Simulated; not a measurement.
# Se2CrAg, a composed functional: a self-consistent calculation at fixed positions

Program: an electronic-structure code (development build), plane waves with its own PAW datasets. The cell is strained, with displaced atoms. It was generated, and needn't be a real material.

## Input

Lengths are in Å, energies in eV and positions fractional. Keys for the starting density, mixing and convergence are left out.

```yaml
crystal:
  lattice:
    - [3.694881, -0.011532, -0.033678]
    - [-1.857428, 3.226195, 0.029187]
    - [-1.915309, 1.106568, 7.086499]
  atoms:
    - { symbol: Se, position: [0.165281, 0.813462, 0.410859], spin: 0.0 }
    - { symbol: Cr, position: [0.67539, 0.301533, 0.190212], spin: 3.0 }
    - { symbol: Ag, position: [0.328449, 0.797325, 0.798085], spin: 0.0 }
    - { symbol: Se, position: [0.029882, 0.009373, 0.034045], spin: 0.0 }
kpoints:
  mp_grid: { grid: [6, 6, 3], shift: [0, 0, 0] }
magnetization:
  spin_polarized: true
scf:
  occupations: { method: fermi_dirac, width: 0.0275 }
hamiltonian:
  pseudopotentials: { kind: paw }
  xc: { exchange: pbe, correlation: pbe, exx: { coeff: 0.157 } }
basis:
  ecutwfc: 420
```

## Result

- Free energy: -21908.9129 eV per cell, -5477.2282 eV per atom (its zero depends on the PAW datasets)
- Energy extrapolated to zero smearing: -21908.9129 eV per cell
- Valence electrons: 65
- k-points at the start of the run: 56
- Spin: collinear
- Total spin moment of the cell: about 3.0 μB

Electrons near each atom are the smooth valence density's integral over a sphere (radii in Å: Se 1.40, Cr 1.40, Ag 1.40). The spheres may overlap, only waves up to 11 Å⁻¹ are summed, and the values aren't ionic charges. The spin moments are the program's own, from other spheres that don't overlap.

| Atom | Electrons | Spin moment, μB |
|---|---|---|
| Se 1 | 15.07 | -0.23 |
| Cr 2 | 13.55 | 2.88 |
| Ag 3 | 17.98 | -0.01 |
| Se 4 | 15.48 | -0.10 |

Long-wave Fourier components of the smooth valence density, as its integral over the cell times exp(-iG·r), in electrons:

| h k l | d, Å | Re | Im |
|---|---|---|---|
| 0 0 1 | 7.064 | 11.7 | -6.22 |
| 0 0 2 | 3.532 | -2.92 | 6.78 |
| 1 -1 -1 | 3.186 | 24.3 | 9.24 |
| 0 1 0 | 3.180 | 16.4 | 13.1 |
| 1 0 0 | 3.155 | 6.13 | -14.7 |
| 0 1 1 | 3.088 | -7.73 | -7.11 |
| 1 0 -1 | 3.070 | -10.7 | 12.8 |
| 1 -1 0 | 3.058 | -14.8 | -14.5 |
| 1 -1 -2 | 2.772 | 19.6 | 10.1 |
| 0 1 -1 | 2.743 | 20.3 | -9.92 |
| 1 0 1 | 2.722 | 14.4 | -1.12 |
| 0 1 2 | 2.574 | -10.1 | 3.43 |
| 1 0 -2 | 2.567 | 0.50 | -2.72 |
| 1 -1 1 | 2.537 | -3.18 | -0.12 |

This state isn't known to be the ground state.
